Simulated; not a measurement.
# YGe2Al2, a composed functional: a self-consistent calculation at fixed positions

Program: an electronic-structure code (development build), plane waves with its own PAW datasets. The cell matches entry 1537030 of the Crystallography Open Database, at 0.980 times its volume per atom.

## Input

Lengths are in Å, energies in eV and positions fractional. Keys for the starting density, mixing and convergence are left out.

```yaml
crystal:
  lattice:
    - [4.176857, 0.0, 0.0]
    - [-2.088428, 3.617267, 0.0]
    - [0.0, 0.0, 6.654165]
  atoms:
    - { symbol: "Y", position: [0.0, 0.0, 0.0] }
    - { symbol: Ge, position: [0.3333, 0.6667, 0.2573] }
    - { symbol: Ge, position: [0.6667, 0.3333, 0.7427] }
    - { symbol: Al, position: [0.3333, 0.6667, 0.642] }
    - { symbol: Al, position: [0.6667, 0.3333, 0.358] }
kpoints:
  mp_grid: { grid: [3, 3, 2], shift: [0, 0, 0] }
magnetization:
  spin_polarized: false
scf:
  occupations: { method: fermi_dirac }
hamiltonian:
  pseudopotentials: { kind: paw }
  xc: { exchange: pbe, correlation: pbe, exx: { coeff: 0.054 } }
basis:
  ecutwfc: 420
```

## Result

The hybrid ran on the mesh above. Its free energy and density were then corrected to a 5×5×3 mesh, by adding the change that a PBE run showed between the two meshes.

- Free energy: -13516.8504 eV per cell, -2703.3701 eV per atom (its zero depends on the PAW datasets)
- Valence electrons: 45
- k-points at the start of the run: 8
- Spin: not polarised

Electrons near each atom are the smooth valence density's integral over a sphere (radii in Å: Y 1.40, Ge 1.40, Al 1.40). The spheres may overlap, only waves up to 11 Å⁻¹ are summed, and the values aren't ionic charges.

| Atom | Electrons |
|---|---|
| Y 1 | 8.91 |
| Ge 2 | 13.32 |
| Ge 3 | 13.32 |
| Al 4 | 2.25 |
| Al 5 | 2.25 |

Long-wave Fourier components of the smooth valence density, as its integral over the cell times exp(-iG·r), in electrons:

| h k l | d, Å | Re | Im |
|---|---|---|---|
| 0 0 1 | 6.654 | 5.25 | 0.00 |
| 0 1 0 | 3.617 | -5.31 | 0.00 |
| 1 0 0 | 3.617 | -5.31 | 0.00 |
| 1 -1 0 | 3.617 | -5.33 | 0.00 |
| 0 0 2 | 3.327 | -15.0 | 0.00 |
| 0 1 1 | 3.178 | 23.0 | 0.00 |
| 0 1 -1 | 3.178 | -10.2 | 0.00 |
| 1 0 1 | 3.178 | -10.2 | 0.00 |
| 1 0 -1 | 3.178 | 23.0 | 0.00 |
| 1 -1 1 | 3.178 | 23.0 | 0.00 |
| 1 -1 -1 | 3.178 | -10.2 | 0.00 |
| 0 1 2 | 2.449 | 11.2 | 0.00 |
| 0 1 -2 | 2.449 | 13.7 | 0.00 |
| 1 0 2 | 2.449 | 13.7 | 0.00 |

This state isn't known to be the ground state.
